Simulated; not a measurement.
# Sn8Pd2, r2SCAN: a self-consistent calculation at fixed positions

Program: an electronic-structure code (development build), plane waves with its own PAW datasets. The cell is disordered. It was generated, and needn't be a real material.

## Input

Lengths are in Å, energies in eV and positions fractional. Keys for the starting density, mixing and convergence are left out.

```yaml
crystal:
  lattice:
    - [7.163096, 0.078052, 0.721426]
    - [-0.853988, 5.987925, 0.77261]
    - [0.234688, -0.165704, 6.24318]
  atoms:
    - { symbol: Sn, position: [0.377256, 0.305015, 0.879876] }
    - { symbol: Sn, position: [0.369881, 0.838961, 0.071155] }
    - { symbol: Sn, position: [0.822025, 0.763836, 0.555526] }
    - { symbol: Sn, position: [0.084269, 0.479108, 0.335231] }
    - { symbol: Sn, position: [0.822002, 0.119603, 0.186893] }
    - { symbol: Sn, position: [0.809896, 0.218806, 0.707147] }
    - { symbol: Sn, position: [0.690497, 0.578608, 0.151441] }
    - { symbol: Sn, position: [0.065176, 0.593425, 0.863752] }
    - { symbol: Pd, position: [0.41482, 0.680782, 0.52821] }
    - { symbol: Pd, position: [0.18923, 0.061126, 0.547797] }
kpoints:
  mp_grid: { grid: [3, 3, 3], shift: [0.5, 0.5, 0.0] }
magnetization:
  spin_polarized: false
scf:
  occupations: { method: fermi_dirac }
  lower_state_search: "off"
hamiltonian:
  pseudopotentials: { kind: paw }
  xc: r2scan
basis:
  ecutwfc: 500
```

## Result

- Free energy: -62277.8917 eV per cell, -6227.7892 eV per atom (its zero depends on the PAW datasets)
- Energy extrapolated to zero smearing: -62277.7946 eV per cell
- Valence electrons: 148
- k-points at the start of the run: 14
- Spin: not polarised

Electrons near each atom are the smooth valence density's integral over a sphere (radii in Å: Sn 1.40, Pd 1.40). The spheres may overlap, only waves up to 11 Å⁻¹ are summed, and the values aren't ionic charges.

| Atom | Electrons |
|---|---|
| Sn 1 | 12.11 |
| Sn 2 | 12.15 |
| Sn 3 | 12.23 |
| Sn 4 | 12.24 |
| Sn 5 | 12.17 |
| Sn 6 | 12.17 |
| Sn 7 | 12.17 |
| Sn 8 | 12.25 |
| Pd 9 | 17.12 |
| Pd 10 | 17.06 |

Long-wave Fourier components of the smooth valence density, as its integral over the cell times exp(-iG·r), in electrons:

| h k l | d, Å | Re | Im |
|---|---|---|---|
| 1 0 0 | 7.070 | 7.51 | -7.31 |
| 0 0 1 | 6.151 | -12.9 | 4.25 |
| 0 1 0 | 6.018 | -9.71 | 10.1 |
| 1 0 1 | 5.029 | 0.64 | 7.01 |
| 1 -1 0 | 4.911 | -5.27 | 11.7 |
| 0 1 1 | 4.567 | -0.53 | -6.32 |
| 1 0 -1 | 4.330 | -18.4 | 4.82 |
| 1 1 0 | 4.312 | 4.82 | -13.5 |
| 0 1 -1 | 4.077 | -16.2 | -12.2 |
| 1 -1 1 | 3.860 | -5.30 | -3.89 |
| 1 1 1 | 3.857 | -14.9 | 14.5 |
| 1 -1 -1 | 3.816 | -25.7 | -11.6 |
| 2 0 0 | 3.535 | -17.5 | 20.6 |
| 2 0 1 | 3.285 | -4.82 | 4.43 |

This state isn't known to be the ground state.
